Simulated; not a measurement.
# C2CuRb, PBE: a self-consistent calculation at fixed positions

Program: an electronic-structure code (development build), plane waves with its own PAW datasets. The cell matches entry 1536174 of the Crystallography Open Database, at 1.038 times its volume per atom.

## Input

Lengths are in Å, energies in eV and positions fractional. Keys for the starting density, mixing and convergence are left out.

```yaml
crystal:
  lattice:
    - [4.516346, 0.0, 0.0]
    - [0.0, 4.516346, 0.0]
    - [0.0, 0.0, 4.978793]
  atoms:
    - { symbol: C, position: [0.0, 0.0, 0.378] }
    - { symbol: C, position: [0.0, 0.0, 0.622] }
    - { symbol: Cu, position: [0.0, 0.0, 0.0] }
    - { symbol: Rb, position: [0.5, 0.5, 0.5] }
kpoints:
  mp_grid: { grid: [4, 4, 4], shift: [0.0, 0.0, 0.0] }
magnetization:
  spin_polarized: false
scf:
  occupations: { method: fermi_dirac, width: 0.0109 }
  lower_state_search: "off"
hamiltonian:
  pseudopotentials: { kind: paw }
  xc: pbe
basis:
  ecutwfc: 420
```

## Result

- Free energy: -10393.2251 eV per cell, -2598.3063 eV per atom (its zero depends on the PAW datasets)
- Energy extrapolated to zero smearing: -10393.2251 eV per cell
- Valence electrons: 36
- k-points at the start of the run: 18
- Spin: not polarised

Electrons near each atom are the smooth valence density's integral over a sphere (radii in Å: C 1.06, Cu 1.40, Rb 1.40). The spheres may overlap, only waves up to 11 Å⁻¹ are summed, and the values aren't ionic charges.

| Atom | Electrons |
|---|---|
| C 1 | 4.38 |
| C 2 | 4.38 |
| Cu 3 | 18.84 |
| Rb 4 | 7.42 |

Long-wave Fourier components of the smooth valence density, as its integral over the cell times exp(-iG·r), in electrons:

| h k l | d, Å | Re | Im |
|---|---|---|---|
| 0 0 1 | 4.979 | 5.63 | 0.00 |
| 0 1 0 | 4.516 | 17.1 | 0.00 |
| 1 0 0 | 4.516 | 17.1 | 0.00 |
| 0 1 1 | 3.345 | 16.2 | 0.00 |
| 0 1 -1 | 3.345 | 16.2 | 0.00 |
| 1 0 1 | 3.345 | 16.2 | 0.00 |
| 1 0 -1 | 3.345 | 16.2 | 0.00 |
| 1 1 0 | 3.193 | 24.5 | 0.00 |
| 1 -1 0 | 3.193 | 24.5 | 0.00 |
| 1 1 1 | 2.688 | 7.24 | 0.00 |
| 1 1 -1 | 2.688 | 7.24 | 0.00 |
| 1 -1 1 | 2.688 | 7.24 | 0.00 |
| 1 -1 -1 | 2.688 | 7.24 | 0.00 |
| 0 0 2 | 2.489 | 16.5 | 0.00 |

This state isn't known to be the ground state.
